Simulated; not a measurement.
# Cs2Ag6Se4, r2SCAN with spin-orbit coupling: a self-consistent calculation at fixed positions

Program: an electronic-structure code (development build), plane waves with its own PAW datasets. The cell is strained, with displaced atoms. It was generated, and needn't be a real material.

## Input

Lengths are in Å, energies in eV and positions fractional. Keys for the starting density, mixing and convergence are left out.

```yaml
crystal:
  lattice:
    - [-0.027569, 4.479691, 0.001842]
    - [8.416063, -2.291811, 0.041347]
    - [3.468065, -0.025193, -8.534021]
  atoms:
    - { symbol: Cs, position: [0.161051, 0.313763, 0.936423] }
    - { symbol: Cs, position: [0.904545, 0.766739, 0.059784] }
    - { symbol: Ag, position: [0.542497, 0.176997, 0.368503] }
    - { symbol: Ag, position: [0.425936, 0.819028, 0.628299] }
    - { symbol: Se, position: [0.528832, 0.051175, 0.777911] }
    - { symbol: Se, position: [0.516757, 0.960775, 0.227776] }
    - { symbol: Ag, position: [0.988502, 0.093445, 0.598675] }
    - { symbol: Ag, position: [0.022844, 0.868075, 0.419484] }
    - { symbol: Se, position: [0.252846, 0.411652, 0.335718] }
    - { symbol: Se, position: [0.83271, 0.62031, 0.684426] }
    - { symbol: Ag, position: [0.701402, 0.346127, 0.581302] }
    - { symbol: Ag, position: [0.256466, 0.622854, 0.453135] }
kpoints:
  mp_grid: { grid: [4, 3, 2], shift: [0.5, 0.0, 0.5] }
magnetization:
  noncollinear: true
  spin_orbit: true
scf:
  occupations: { method: cold, width: 0.1801 }
hamiltonian:
  pseudopotentials: { kind: paw_fr }
  xc: r2scan
basis:
  ecutwfc: 500
```

## Result

- Free energy: -78828.6073 eV per cell, -6569.0506 eV per atom (its zero depends on the PAW datasets)
- Energy extrapolated to zero smearing: -78828.6073 eV per cell
- Valence electrons: 196
- k-points at the start of the run: 12
- Spin: spinor wavefunctions, with every site's spin moment under 0.01 μB

Electrons near each atom are the smooth valence density's integral over a sphere (radii in Å: Cs 1.40, Ag 1.40, Se 1.40). The spheres may overlap, only waves up to 11 Å⁻¹ are summed, and the values aren't ionic charges.

| Atom | Electrons |
|---|---|
| Cs 1 | 6.68 |
| Cs 2 | 6.70 |
| Ag 3 | 18.05 |
| Ag 4 | 18.08 |
| Se 5 | 15.11 |
| Se 6 | 15.04 |
| Ag 7 | 18.06 |
| Ag 8 | 18.20 |
| Se 9 | 15.05 |
| Se 10 | 15.06 |
| Ag 11 | 18.10 |
| Ag 12 | 18.17 |

Long-wave Fourier components of the smooth valence density, as the integral over the cell of the density times exp(-iG·r), in electrons:

| h k l | d, Å | Re | Im |
|---|---|---|---|
| 0 0 1 | 8.551 | -82.7 | 5.98 |
| 0 1 0 | 7.800 | 22.4 | 3.06 |
| 0 1 1 | 7.261 | -1.61 | -2.36 |
| 0 1 -1 | 4.923 | 5.42 | -2.99 |
| 0 1 2 | 4.525 | -2.81 | -1.01 |
| 1 -1 0 | 4.318 | -30.2 | -4.65 |
| 1 0 0 | 4.293 | -16.1 | -4.03 |
| 0 0 2 | 4.276 | -1.08 | -3.12 |
| 0 2 1 | 4.184 | 27.8 | -0.58 |
| 1 -1 -1 | 4.026 | 5.41 | 7.91 |
| 1 0 1 | 4.003 | -26.8 | 12.5 |
| 0 2 0 | 3.900 | 1.13 | 0.97 |
| 1 -1 1 | 3.703 | 18.0 | 0.24 |
| 1 0 -1 | 3.689 | 21.7 | 0.14 |

This state isn't known to be the ground state.
